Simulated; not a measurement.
# Br6Cr2Cs2, a composed functional: a self-consistent calculation at fixed positions

Program: an electronic-structure code (development build), plane waves with its own PAW datasets. The cell matches entry 2107039 of the Crystallography Open Database, at 1.008 times its volume per atom.

## Input

Lengths are in Å, energies in eV and positions fractional. Keys for the starting density, mixing and convergence are left out.

```yaml
crystal:
  lattice:
    - [3.803724, 6.588243, 0.0]
    - [-3.803724, 6.588243, 0.0]
    - [0.0, 0.0, 6.522675]
  atoms:
    - { symbol: Br, position: [0.1614, 0.6772, 0.2715] }
    - { symbol: Br, position: [0.3228, 0.8386, 0.7715] }
    - { symbol: Br, position: [0.1614, 0.1614, 0.2715] }
    - { symbol: Br, position: [0.8386, 0.3228, 0.7715] }
    - { symbol: Br, position: [0.6772, 0.1614, 0.2715] }
    - { symbol: Br, position: [0.8386, 0.8386, 0.7715] }
    - { symbol: Cr, position: [0.0, 0.0, 0.9954] }
    - { symbol: Cr, position: [0.0, 0.0, 0.4954] }
    - { symbol: Cs, position: [0.3333, 0.3334, 0.75] }
    - { symbol: Cs, position: [0.6666, 0.6667, 0.25] }
kpoints:
  mp_grid: { grid: [2, 2, 2], shift: [0, 0, 0] }
magnetization:
  spin_polarized: false
scf:
  occupations: { method: fermi_dirac }
hamiltonian:
  pseudopotentials: { kind: paw }
  xc: { exchange: pbe, correlation: pbe, exx: { coeff: 0.27 } }
basis:
  ecutwfc: 420
```

## Result

The hybrid ran on the mesh above. Its free energy and density were then corrected to a 3×3×3 mesh, by adding the change that a PBE run showed between the two meshes.

- Free energy: -34822.9840 eV per cell, -3482.2984 eV per atom (its zero depends on the PAW datasets)
- Valence electrons: 88
- k-points at the start of the run: 6
- Spin: not polarised

Electrons near each atom are the smooth valence density's integral over a sphere (radii in Å: Br 1.40, Cr 1.40, Cs 1.40). The spheres may overlap, only waves up to 11 Å⁻¹ are summed, and the values aren't ionic charges.

| Atom | Electrons |
|---|---|
| Br 1 | 6.13 |
| Br 2 | 6.13 |
| Br 3 | 6.13 |
| Br 4 | 6.13 |
| Br 5 | 6.13 |
| Br 6 | 6.13 |
| Cr 7 | 12.90 |
| Cr 8 | 12.90 |
| Cs 9 | 6.68 |
| Cs 10 | 6.68 |

Long-wave Fourier components of the smooth valence density, as the integral over the cell of the density times exp(-iG·r), in electrons:

| h k l | d, Å | Re | Im |
|---|---|---|---|
| 1 0 0 | 6.588 | 25.5 | 0.00 |
| 0 1 0 | 6.588 | 25.5 | 0.00 |
| 1 1 0 | 6.588 | 25.6 | 0.00 |
| 1 0 1 | 4.635 | 1.63 | 1.08 |
| 1 0 -1 | 4.635 | -1.63 | 1.07 |
| 0 1 1 | 4.635 | 1.63 | 1.07 |
| 0 1 -1 | 4.635 | -1.63 | 1.08 |
| 1 1 1 | 4.635 | -1.63 | -1.08 |
| 1 1 -1 | 4.635 | 1.63 | -1.08 |
| 1 -1 0 | 3.804 | 21.6 | 0.01 |
| 2 1 0 | 3.804 | 21.6 | 0.00 |
| 1 2 0 | 3.804 | 21.6 | 0.00 |
| 2 0 0 | 3.294 | 6.02 | 0.00 |
| 0 2 0 | 3.294 | 6.02 | 0.00 |

This state isn't known to be the ground state. Spin polarisation was switched off, and a magnetic state may lie much lower.
